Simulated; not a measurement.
# Ba4Co2Mo2O12, PBE +U: a self-consistent calculation at fixed positions

Program: an electronic-structure code (development build), plane waves with its own PAW datasets. The cell is a known structure type with other elements put in, at an estimated volume. It was generated, and needn't be a real material.

## Input

Lengths are in Å, energies in eV and positions fractional. Keys for the starting density, mixing and convergence are left out.

```yaml
crystal:
  lattice:
    - [0.0, 4.02550024, 4.02550024]
    - [4.02550024, 0.0, 4.02550024]
    - [8.05100049, 8.05100049, 0.0]
  atoms:
    - { symbol: Ba, position: [0.25, 0.25, 0.125] }
    - { symbol: Ba, position: [0.25, 0.25, 0.625] }
    - { symbol: Ba, position: [0.75, 0.75, 0.375] }
    - { symbol: Ba, position: [0.75, 0.75, 0.875] }
    - { symbol: Co, position: [0.0, 0.0, 0.0] }
    - { symbol: Co, position: [0.0, 0.0, 0.5] }
    - { symbol: Mo, position: [0.5, 0.5, 0.25] }
    - { symbol: Mo, position: [0.5, 0.5, 0.75] }
    - { symbol: O, position: [0.7395, 0.2605, 0.13025] }
    - { symbol: O, position: [0.7395, 0.2605, 0.63025] }
    - { symbol: O, position: [0.2605, 0.7395, 0.13025] }
    - { symbol: O, position: [0.2605, 0.7395, 0.63025] }
    - { symbol: O, position: [0.2605, 0.7395, 0.36975] }
    - { symbol: O, position: [0.2605, 0.7395, 0.86975] }
    - { symbol: O, position: [0.7395, 0.2605, 0.36975] }
    - { symbol: O, position: [0.7395, 0.2605, 0.86975] }
    - { symbol: O, position: [0.2605, 0.2605, 0.36975] }
    - { symbol: O, position: [0.2605, 0.2605, 0.86975] }
    - { symbol: O, position: [0.7395, 0.7395, 0.13025] }
    - { symbol: O, position: [0.7395, 0.7395, 0.63025] }
kpoints:
  mp_grid: { grid: [4, 4, 2], shift: [0.0, 0.0, 0.5] }
magnetization:
  spin_polarized: true
scf:
  occupations: { method: fermi_dirac }
hamiltonian:
  pseudopotentials: { kind: paw }
  xc: pbe
  hubbard:
    projectors: all-electron-ortho-atomic
    sites: [{ species: Co, l: d, u_eff: 5.3 }]
basis:
  ecutwfc: 420
```

## Result

- Free energy: -50783.8072 eV per cell, -2539.1904 eV per atom (its zero depends on the PAW datasets)
- Energy extrapolated to zero smearing: -50783.8072 eV per cell
- Valence electrons: 174
- k-points at the start of the run: 16 (the crystal's symmetry wasn't imposed)
- Spin: collinear
- Total spin moment of the cell: about 0.0 μB

Electrons near each atom are the smooth valence density's integral over a sphere (radii in Å: Ba 1.40, Co 1.39, Mo 1.40, O 0.95). The spheres may overlap, only waves up to 11 Å⁻¹ are summed, and the values aren't ionic charges. The spin moments are the program's own, from other spheres that don't overlap.

| Atom | Electrons | Spin moment, μB |
|---|---|---|
| Ba 1 | 7.39 | 0.00 |
| Ba 2 | 7.39 | 0.00 |
| Ba 3 | 7.39 | 0.00 |
| Ba 4 | 7.39 | 0.00 |
| Co 5 | 16.43 | -2.61 |
| Co 6 | 16.43 | 2.61 |
| Mo 7 | 13.70 | 0.00 |
| Mo 8 | 13.70 | 0.00 |
| O 9 | 5.73 | -0.02 |
| O 10 | 5.73 | 0.02 |
| O 11 | 5.73 | -0.02 |
| O 12 | 5.73 | 0.02 |
| O 13 | 5.73 | 0.02 |
| O 14 | 5.73 | -0.02 |
| O 15 | 5.73 | 0.02 |
| O 16 | 5.73 | -0.02 |
| O 17 | 5.73 | 0.02 |
| O 18 | 5.73 | -0.02 |
| O 19 | 5.73 | -0.02 |
| O 20 | 5.73 | 0.02 |

Long-wave Fourier components of the smooth valence density, as its integral over the cell times exp(-iG·r), in electrons:

| h k l | d, Å | Re | Im |
|---|---|---|---|
| 0 0 2 | 4.648 | 4.14 | 0.00 |
| 1 1 2 | 4.648 | 4.14 | 0.00 |
| 0 1 0 | 4.648 | 4.16 | 0.00 |
| 1 0 0 | 4.648 | 4.16 | 0.00 |
| 0 1 2 | 4.026 | 46.7 | 0.00 |
| 1 0 2 | 4.026 | 46.7 | 0.00 |
| 1 1 0 | 4.026 | 46.7 | 0.00 |
| 0 1 -1 | 3.694 | 0.04 | 0.00 |
| 1 0 -1 | 3.694 | -0.04 | 0.00 |
| 1 1 4 | 2.846 | 33.5 | 0.00 |
| 0 1 -2 | 2.846 | 33.6 | 0.00 |
| 1 0 -2 | 2.846 | 33.6 | 0.00 |
| 1 2 2 | 2.846 | 33.6 | 0.00 |
| 1 -1 0 | 2.846 | 33.7 | 0.00 |

This state isn't known to be the ground state.
